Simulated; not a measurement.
# H2YSi2, PBE: a self-consistent calculation at fixed positions

Program: an electronic-structure code (development build), plane waves with its own PAW datasets. The cell is a known structure type with other elements put in, then strained and with its atoms displaced. It was generated, and needn't be a real material.

## Input

Lengths are in Å, energies in eV and positions fractional. Keys for the starting density, mixing and convergence are left out.

```yaml
crystal:
  lattice:
    - [-0.044364, 3.642943, -0.002249]
    - [3.735714, -0.044364, 0.077947]
    - [1.740658, 1.802319, -4.866977]
  atoms:
    - { symbol: H, position: [0.724751, 0.25607, 0.512348] }
    - { symbol: H, position: [0.224616, 0.769042, 0.509613] }
    - { symbol: "Y", position: [0.970792, 0.988078, 0.990513] }
    - { symbol: Si, position: [0.359056, 0.39843, 0.251142] }
    - { symbol: Si, position: [0.595639, 0.647055, 0.747493] }
kpoints:
  mp_grid: { grid: [5, 5, 4], shift: [0.5, 0.5, 0.5] }
magnetization:
  spin_polarized: false
scf:
  occupations: { method: fermi_dirac }
  lower_state_search: "off"
hamiltonian:
  pseudopotentials: { kind: paw }
  xc: pbe
basis:
  ecutwfc: 420
```

## Result

- Free energy: -5150.2412 eV per cell, -1030.0482 eV per atom (its zero depends on the PAW datasets)
- Energy extrapolated to zero smearing: -5150.2119 eV per cell
- Valence electrons: 21
- k-points at the start of the run: 50
- Spin: not polarised

Electrons near each atom are the smooth valence density's integral over a sphere (radii in Å: H 0.66, Y 1.40, Si 1.40). The spheres may overlap, only waves up to 11 Å⁻¹ are summed, and the values aren't ionic charges.

| Atom | Electrons |
|---|---|
| H 1 | 0.52 |
| H 2 | 0.52 |
| Y 3 | 9.07 |
| Si 4 | 3.28 |
| Si 5 | 3.33 |

Long-wave Fourier components of the smooth valence density, as its integral over the cell times exp(-iG·r), in electrons:

| h k l | d, Å | Re | Im |
|---|---|---|---|
| 0 0 1 | 4.902 | 6.37 | 0.59 |
| 0 1 0 | 3.538 | 4.00 | 0.82 |
| 0 1 1 | 3.440 | 3.84 | 1.15 |
| 1 0 1 | 3.415 | 3.83 | 1.17 |
| 1 0 0 | 3.414 | 3.71 | 0.79 |
| 1 -1 0 | 2.639 | 4.51 | 0.58 |
| 1 1 1 | 2.576 | 4.02 | 1.29 |
| 0 1 -1 | 2.512 | 4.88 | -0.04 |
| 0 0 2 | 2.451 | 4.19 | 0.34 |
| 1 0 2 | 2.433 | 4.48 | 1.29 |
| 1 0 -1 | 2.432 | 4.54 | 0.57 |
| 0 1 2 | 2.409 | 4.45 | 0.68 |
| 1 -1 1 | 2.353 | 4.69 | 0.82 |
| 1 1 0 | 2.308 | 4.56 | 0.96 |

This state isn't known to be the ground state.
